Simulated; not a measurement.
# Sc6Sb2RhHgIO6H3, PBE: a self-consistent calculation at fixed positions

Program: an electronic-structure code (development build), plane waves with its own PAW datasets. The cell is a stack of two films. It was generated, and needn't be a real material.

## Input

Lengths are in Å, energies in eV and positions fractional. Keys for the starting density, mixing and convergence are left out.

```yaml
crystal:
  lattice:
    - [6.634617, -0.128447, 0.113113]
    - [2.905608, 7.419959, 0.104588]
    - [0.126289, 0.053579, 7.570691]
  atoms:
    - { symbol: Sc, position: [0.838525, 0.225208, 0.420134] }
    - { symbol: Sc, position: [0.364474, 0.466308, 0.416229] }
    - { symbol: Sc, position: [0.605286, 0.686255, 0.420754] }
    - { symbol: Sb, position: [0.931553, 0.79054, 0.426189] }
    - { symbol: Sb, position: [0.256826, 0.135992, 0.421277] }
    - { symbol: Sc, position: [0.207075, 0.854996, 0.146394] }
    - { symbol: Sc, position: [0.993512, 0.461512, 0.142486] }
    - { symbol: Sc, position: [0.594589, 0.065052, 0.14613] }
    - { symbol: Rh, position: [0.605652, 0.463313, 0.14091] }
    - { symbol: Hg, position: [0.590373, 0.715602, 0.896198] }
    - { symbol: I, position: [0.60391, 0.19933, 0.910594] }
    - { symbol: O, position: [0.50001, 0.62225, 0.689818] }
    - { symbol: O, position: [0.666846, 0.001884, 0.792665] }
    - { symbol: O, position: [0.137801, 0.913875, 0.702004] }
    - { symbol: H, position: [0.25816, 0.808251, 0.76667] }
    - { symbol: O, position: [0.298331, 0.294883, 0.790307] }
    - { symbol: O, position: [0.025948, 0.62134, 0.745899] }
    - { symbol: H, position: [0.184631, 0.630308, 0.799224] }
    - { symbol: O, position: [0.762832, 0.307644, 0.741999] }
    - { symbol: H, position: [0.889151, 0.338938, 0.79861] }
kpoints:
  mp_grid: { grid: [3, 3, 3], shift: [0.5, 0.5, 0.5] }
magnetization:
  spin_polarized: false
scf:
  occupations: { method: fermi_dirac }
  lower_state_search: "off"
hamiltonian:
  pseudopotentials: { kind: paw }
  xc: pbe
basis:
  ecutwfc: 420
```

## Result

- Free energy: -56950.7771 eV per cell, -2847.5389 eV per atom (its zero depends on the PAW datasets)
- Energy extrapolated to zero smearing: -56950.5556 eV per cell
- Valence electrons: 189
- k-points at the start of the run: 14
- Spin: not polarised

Electrons near each atom are the smooth valence density's integral over a sphere (radii in Å: Sc 1.40, Sb 1.40, Rh 1.40, Hg 1.40, I 1.40, O 0.95, H 0.66). The spheres may overlap, only waves up to 11 Å⁻¹ are summed, and the values aren't ionic charges.

| Atom | Electrons |
|---|---|
| Sc 1 | 9.48 |
| Sc 2 | 9.50 |
| Sc 3 | 9.63 |
| Sb 4 | 13.13 |
| Sb 5 | 13.16 |
| Sc 6 | 9.31 |
| Sc 7 | 9.36 |
| Sc 8 | 10.25 |
| Rh 9 | 16.30 |
| Hg 10 | 18.76 |
| I 11 | 16.23 |
| O 12 | 5.61 |
| O 13 | 5.74 |
| O 14 | 5.57 |
| H 15 | 0.88 |
| O 16 | 5.41 |
| O 17 | 5.49 |
| H 18 | 0.69 |
| O 19 | 5.78 |
| H 20 | 0.82 |

Long-wave Fourier components of the smooth valence density, as its integral over the cell times exp(-iG·r), in electrons:

| h k l | d, Å | Re | Im |
|---|---|---|---|
| 0 0 1 | 7.567 | 5.03 | -6.78 |
| 0 1 0 | 7.474 | -10.4 | 2.26 |
| 1 0 0 | 6.223 | -31.3 | 22.2 |
| 1 1 0 | 5.888 | 10.1 | -3.14 |
| 0 1 1 | 5.358 | -10.2 | 2.06 |
| 0 1 -1 | 5.278 | 0.56 | -8.56 |
| 1 0 1 | 4.870 | -32.2 | 11.3 |
| 1 0 -1 | 4.746 | -22.4 | 27.0 |
| 1 1 1 | 4.732 | -3.71 | -3.00 |
| 1 1 -1 | 4.566 | 5.62 | 1.92 |
| 1 -1 0 | 4.131 | 7.26 | -13.7 |
| 1 2 0 | 3.845 | 9.47 | 10.7 |
| 0 0 2 | 3.783 | -4.53 | 25.9 |
| 0 2 0 | 3.737 | -18.5 | -11.7 |

This state isn't known to be the ground state.
